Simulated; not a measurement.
# BH3, a composed functional: a self-consistent calculation at fixed positions

Program: an electronic-structure code (development build), plane waves with its own PAW datasets. The system is an isolated atom, molecule or cluster in a periodic box.

## Input

Lengths are in Å, energies in eV and positions fractional. Keys for the starting density, mixing and convergence are left out.

```yaml
crystal:
  lattice:
    - [10.309792, 0.0, 0.0]
    - [0.0, 8.873979, 0.0]
    - [0.0, 0.0, 10.321887]
  atoms:
    - { symbol: B, position: [0.487083686, 0.487105761, 0.487051838] }
    - { symbol: H, position: [0.470859899, 0.479802546, 0.591936037] }
    - { symbol: H, position: [0.408542707, 0.474645049, 0.408063963] }
    - { symbol: H, position: [0.591457293, 0.525354951, 0.446222899] }
kpoints:
  mp_grid: { grid: [1, 1, 1], shift: [0.0, 0.0, 0.0] }
magnetization:
  spin_polarized: false
scf:
  occupations: { method: fermi_dirac }
  lower_state_search: "off"
hamiltonian:
  pseudopotentials: { kind: paw }
  xc: { exchange: r2scan, correlation: pbe }
basis:
  ecutwfc: 500
```

## Result

- Free energy: -203.7569 eV per cell, -50.9392 eV per atom (its zero depends on the PAW datasets)
- Energy extrapolated to zero smearing: -203.7569 eV per cell
- Valence electrons: 6
- k-points at the start of the run: 1
- Spin: not polarised

Electrons near each atom are the smooth valence density's integral over a sphere (radii in Å: B 1.15, H 0.66). The spheres may overlap, only waves up to 11 Å⁻¹ are summed, and the values aren't ionic charges.

| Atom | Electrons |
|---|---|
| B 1 | 3.28 |
| H 2 | 0.88 |
| H 3 | 0.84 |
| H 4 | 0.80 |

Long-wave Fourier components of the smooth valence density, as its integral over the cell times exp(-iG·r), in electrons:

| h k l | d, Å | Re | Im |
|---|---|---|---|
| 0 0 1 | 10.322 | -5.30 | -0.56 |
| 1 0 0 | 10.310 | -5.33 | -0.39 |
| 0 1 0 | 8.874 | -5.62 | -0.33 |
| 1 0 1 | 7.294 | 4.68 | 0.69 |
| 1 0 -1 | 7.294 | 4.74 | -0.11 |
| 0 1 1 | 6.729 | 4.98 | 0.79 |
| 0 1 -1 | 6.729 | 4.94 | -0.24 |
| 1 1 0 | 6.726 | 4.76 | 0.67 |
| 1 -1 0 | 6.726 | 5.23 | 0.06 |
| 1 1 1 | 5.635 | -4.21 | -0.84 |
| 1 1 -1 | 5.635 | -4.21 | -0.21 |
| 1 -1 1 | 5.635 | -4.57 | -0.45 |
| 1 -1 -1 | 5.635 | -4.69 | 0.42 |
| 0 0 2 | 5.161 | 3.56 | 0.91 |

This state isn't known to be the ground state.
